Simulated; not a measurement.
# Mn4Y2, PBE +U: a self-consistent calculation at fixed positions

Program: an electronic-structure code (development build), plane waves with its own PAW datasets. The cell is strained, with displaced atoms. It was generated, and needn't be a real material.

## Input

Lengths are in Å, energies in eV and positions fractional. Keys for the starting density, mixing and convergence are left out.

```yaml
crystal:
  lattice:
    - [-0.040874, 3.877795, 3.888219]
    - [3.871714, -0.00888, 3.856226]
    - [3.854798, 3.828885, 0.008036]
  atoms:
    - { symbol: Mn, position: [0.629546, 0.635741, 0.636827], spin: 4.5, spin_axis: [0.70949, 0.70472, 0.00148] }
    - { symbol: Mn, position: [0.108423, 0.614485, 0.650459], spin: -4.5, spin_axis: [0.70949, 0.70472, 0.00148] }
    - { symbol: Mn, position: [0.645652, 0.623247, 0.105193], spin: 4.5, spin_axis: [0.70949, 0.70472, 0.00148] }
    - { symbol: Mn, position: [0.630156, 0.112094, 0.617975], spin: -4.5, spin_axis: [0.70949, 0.70472, 0.00148] }
    - { symbol: "Y", position: [0.995907, 0.005175, 0.010456] }
    - { symbol: "Y", position: [0.260684, 0.236808, 0.259876] }
kpoints:
  mp_grid: { grid: [4, 4, 4], shift: [0.0, 0.0, 0.0] }
magnetization:
  noncollinear: true
  spin_orbit: false
scf:
  occupations: { method: fermi_dirac, width: 0.0134 }
hamiltonian:
  pseudopotentials: { kind: paw }
  xc: pbe
  hubbard:
    projectors: all-electron-ortho-atomic
    sites: [{ species: Mn, l: d, u_eff: 2.32 }]
basis:
  ecutwfc: 420
```

## Result

- Free energy: -23286.9210 eV per cell, -3881.1535 eV per atom (its zero depends on the PAW datasets)
- Energy extrapolated to zero smearing: -23286.9198 eV per cell
- Valence electrons: 82
- k-points at the start of the run: 64
- Spin: spinor wavefunctions
- Total spin moment of the cell: about (0.1, 0.1, 0.0) μB

Electrons near each atom are the smooth valence density's integral over a sphere (radii in Å: Mn 1.40, Y 1.40). The spheres may overlap, only waves up to 11 Å⁻¹ are summed, and the values aren't ionic charges. The spin moments are the program's own, under a smooth weight round each atom that overlaps its neighbours', so an atom can show some of a neighbour's spin and they needn't add up to the total.

| Atom | Electrons | Spin moment (x, y, z), μB |
|---|---|---|
| Mn 1 | 14.29 | 2.55, 2.53, 0.01 |
| Mn 2 | 14.27 | -2.55, -2.53, -0.01 |
| Mn 3 | 14.29 | 2.54, 2.53, 0.01 |
| Mn 4 | 14.28 | -2.54, -2.52, -0.01 |
| Y 5 | 8.98 | 0.01, 0.01, 0.00 |
| Y 6 | 8.96 | 0.01, 0.01, 0.00 |

Eigenvalues of the Hubbard occupation matrices (spin and orbital together):

- Mn 1 3d: 0.05 0.07 0.12 0.26 0.27 0.95 0.95 0.95 0.96 0.97
- Mn 2 3d: 0.06 0.07 0.12 0.25 0.26 0.95 0.95 0.95 0.96 0.96
- Mn 3 3d: 0.05 0.07 0.12 0.26 0.27 0.95 0.95 0.95 0.96 0.96
- Mn 4 3d: 0.06 0.07 0.11 0.26 0.27 0.95 0.95 0.95 0.96 0.96

Long-wave Fourier components of the smooth valence density, as its integral over the cell times exp(-iG·r), in electrons:

| h k l | d, Å | Re | Im |
|---|---|---|---|
| 1 0 0 | 4.515 | -7.97 | 12.9 |
| 0 1 0 | 4.466 | -8.83 | 10.5 |
| 1 1 1 | 4.452 | -7.38 | -13.2 |
| 0 0 1 | 4.440 | -7.72 | 12.3 |
| 0 1 1 | 3.883 | -5.93 | -0.85 |
| 1 1 0 | 3.868 | -5.12 | -0.21 |
| 1 0 1 | 3.857 | -0.30 | 0.65 |
| 1 -1 0 | 2.757 | 9.37 | -0.69 |
| 1 0 -1 | 2.749 | 9.98 | 0.01 |
| 2 1 1 | 2.745 | 9.49 | -0.56 |
| 1 2 1 | 2.732 | 9.66 | 1.20 |
| 0 1 -1 | 2.717 | 9.00 | 3.80 |
| 1 1 2 | 2.716 | 9.40 | -0.16 |
| 1 -1 -1 | 2.355 | 18.0 | 14.1 |

This state isn't known to be the ground state.
